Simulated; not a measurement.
# I6C2H2, a composed functional: a self-consistent calculation at fixed positions

Program: an electronic-structure code (development build), plane waves with its own PAW datasets. The cell is a known structure type with other elements put in, at an estimated volume, with no exact symmetry. It was generated, and needn't be a real material.

## Input

Lengths are in Å, energies in eV and positions fractional. Keys for the starting density, mixing and convergence are left out.

```yaml
crystal:
  lattice:
    - [3.38996266, 5.78328951, -0.05969561]
    - [-3.53896648, 5.86931677, -0.05907499]
    - [-0.00068386, -0.07560034, 7.62214767]
  atoms:
    - { symbol: I, position: [0.352666, 0.686684, 0.99833] }
    - { symbol: I, position: [0.320875, 0.068429, 0.490033] }
    - { symbol: I, position: [0.94465, 0.361757, 0.020516] }
    - { symbol: I, position: [0.636686, 0.318699, 0.496876] }
    - { symbol: I, position: [0.699192, 0.947296, 0.013461] }
    - { symbol: I, position: [0.054166, 0.648433, 0.506281] }
    - { symbol: C, position: [0.679842, 0.66387, 0.079853] }
    - { symbol: C, position: [0.344789, 0.340888, 0.60127] }
    - { symbol: H, position: [0.687307, 0.637309, 0.258302] }
    - { symbol: H, position: [0.316234, 0.362883, 0.734583] }
kpoints:
  mp_grid: { grid: [3, 3, 3], shift: [0.5, 0.0, 0.0] }
magnetization:
  spin_polarized: false
scf:
  occupations: { method: gaussian, width: 0.0533 }
  lower_state_search: "off"
hamiltonian:
  pseudopotentials: { kind: paw }
  xc: { exchange: { rpbe: 0.42, rpw86: 0.58 }, correlation: pbesol }
basis:
  ecutwfc: 420
```

## Result

- Free energy: -45881.3850 eV per cell, -4588.1385 eV per atom (its zero depends on the PAW datasets)
- Energy extrapolated to zero smearing: -45881.3850 eV per cell
- Valence electrons: 112
- k-points at the start of the run: 14
- Spin: not polarised

Electrons near each atom are the smooth valence density's integral over a sphere (radii in Å: I 1.40, C 1.06, H 0.66). The spheres may overlap, only waves up to 11 Å⁻¹ are summed, and the values aren't ionic charges.

| Atom | Electrons |
|---|---|
| I 1 | 15.08 |
| I 2 | 15.14 |
| I 3 | 15.19 |
| I 4 | 15.17 |
| I 5 | 15.14 |
| I 6 | 15.09 |
| C 7 | 3.83 |
| C 8 | 4.07 |
| H 9 | 0.62 |
| H 10 | 0.95 |

Long-wave Fourier components of the smooth valence density, as its integral over the cell times exp(-iG·r), in electrons:

| h k l | d, Å | Re | Im |
|---|---|---|---|
| 0 0 1 | 7.621 | -0.06 | -3.36 |
| 0 1 0 | 6.021 | -7.53 | -0.46 |
| 1 0 0 | 5.889 | -5.70 | 0.40 |
| 1 1 0 | 5.824 | -5.15 | 3.28 |
| 0 1 -1 | 4.747 | -1.58 | 19.2 |
| 0 1 1 | 4.702 | 2.15 | 16.8 |
| 1 0 -1 | 4.684 | -3.24 | 18.1 |
| 1 1 -1 | 4.673 | 7.00 | -19.4 |
| 1 0 1 | 4.636 | 7.96 | 16.6 |
| 1 1 1 | 4.583 | -4.63 | -15.6 |
| 0 0 2 | 3.811 | 71.8 | -9.11 |
| 1 -1 0 | 3.464 | -23.1 | -1.52 |
| 1 2 0 | 3.424 | -29.3 | 3.53 |
| 2 1 0 | 3.351 | -20.1 | -0.26 |

This state isn't known to be the ground state.
